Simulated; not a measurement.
# Ir2Bi4, RPBE: a self-consistent calculation at fixed positions

Program: an electronic-structure code (development build), plane waves with its own PAW datasets. The cell is a known structure type with other elements put in, then strained and with its atoms displaced. It was generated, and needn't be a real material.

## Input

Lengths are in Å, energies in eV and positions fractional. Keys for the starting density, mixing and convergence are left out.

```yaml
crystal:
  lattice:
    - [-0.011276, 4.108816, -0.004821]
    - [6.410293, -2.072275, 0.021244]
    - [1.035031, 0.003524, -5.53586]
  atoms:
    - { symbol: Ir, position: [0.24117, 0.480985, 0.65146] }
    - { symbol: Ir, position: [0.696561, 0.529114, 0.332271] }
    - { symbol: Bi, position: [0.405647, 0.844032, 0.320287] }
    - { symbol: Bi, position: [0.588696, 0.139876, 0.701037] }
    - { symbol: Bi, position: [0.208799, 0.340849, 0.196587] }
    - { symbol: Bi, position: [0.887605, 0.695161, 0.796651] }
kpoints:
  mp_grid: { grid: [5, 3, 3], shift: [0.5, 0.5, 0.5] }
magnetization:
  spin_polarized: false
scf:
  occupations: { method: fermi_dirac }
  lower_state_search: "off"
hamiltonian:
  pseudopotentials: { kind: paw }
  xc: rpbe
basis:
  ecutwfc: 420
```

## Result

- Free energy: -73542.5258 eV per cell, -12257.0876 eV per atom (its zero depends on the PAW datasets)
- Energy extrapolated to zero smearing: -73542.4658 eV per cell
- Valence electrons: 94
- k-points at the start of the run: 23
- Spin: not polarised

Electrons near each atom are the smooth valence density's integral over a sphere (radii in Å: Ir 1.40, Bi 1.40). The spheres may overlap, only waves up to 11 Å⁻¹ are summed, and the values aren't ionic charges.

| Atom | Electrons |
|---|---|
| Ir 1 | 16.23 |
| Ir 2 | 16.48 |
| Bi 3 | 12.91 |
| Bi 4 | 12.81 |
| Bi 5 | 13.23 |
| Bi 6 | 12.96 |

Long-wave Fourier components of the smooth valence density, as its integral over the cell times exp(-iG·r), in electrons:

| h k l | d, Å | Re | Im |
|---|---|---|---|
| 0 1 0 | 6.299 | -25.6 | 2.96 |
| 0 0 1 | 5.539 | -16.8 | -0.04 |
| 0 1 1 | 4.592 | 7.49 | 2.16 |
| 1 -1 0 | 3.913 | -1.49 | 0.26 |
| 1 0 0 | 3.900 | -9.94 | -4.09 |
| 0 1 -1 | 3.830 | 4.95 | -4.94 |
| 1 -1 -1 | 3.280 | 3.44 | 4.86 |
| 1 0 1 | 3.280 | 5.22 | 8.12 |
| 0 2 0 | 3.150 | 5.41 | 0.52 |
| 1 -1 1 | 3.118 | 7.44 | -9.28 |
| 1 0 -1 | 3.105 | 12.7 | -6.19 |
| 0 2 1 | 2.979 | 9.05 | -1.10 |
| 1 -2 0 | 2.946 | -27.8 | -0.66 |
| 1 1 0 | 2.928 | -15.0 | 5.99 |

This state isn't known to be the ground state.
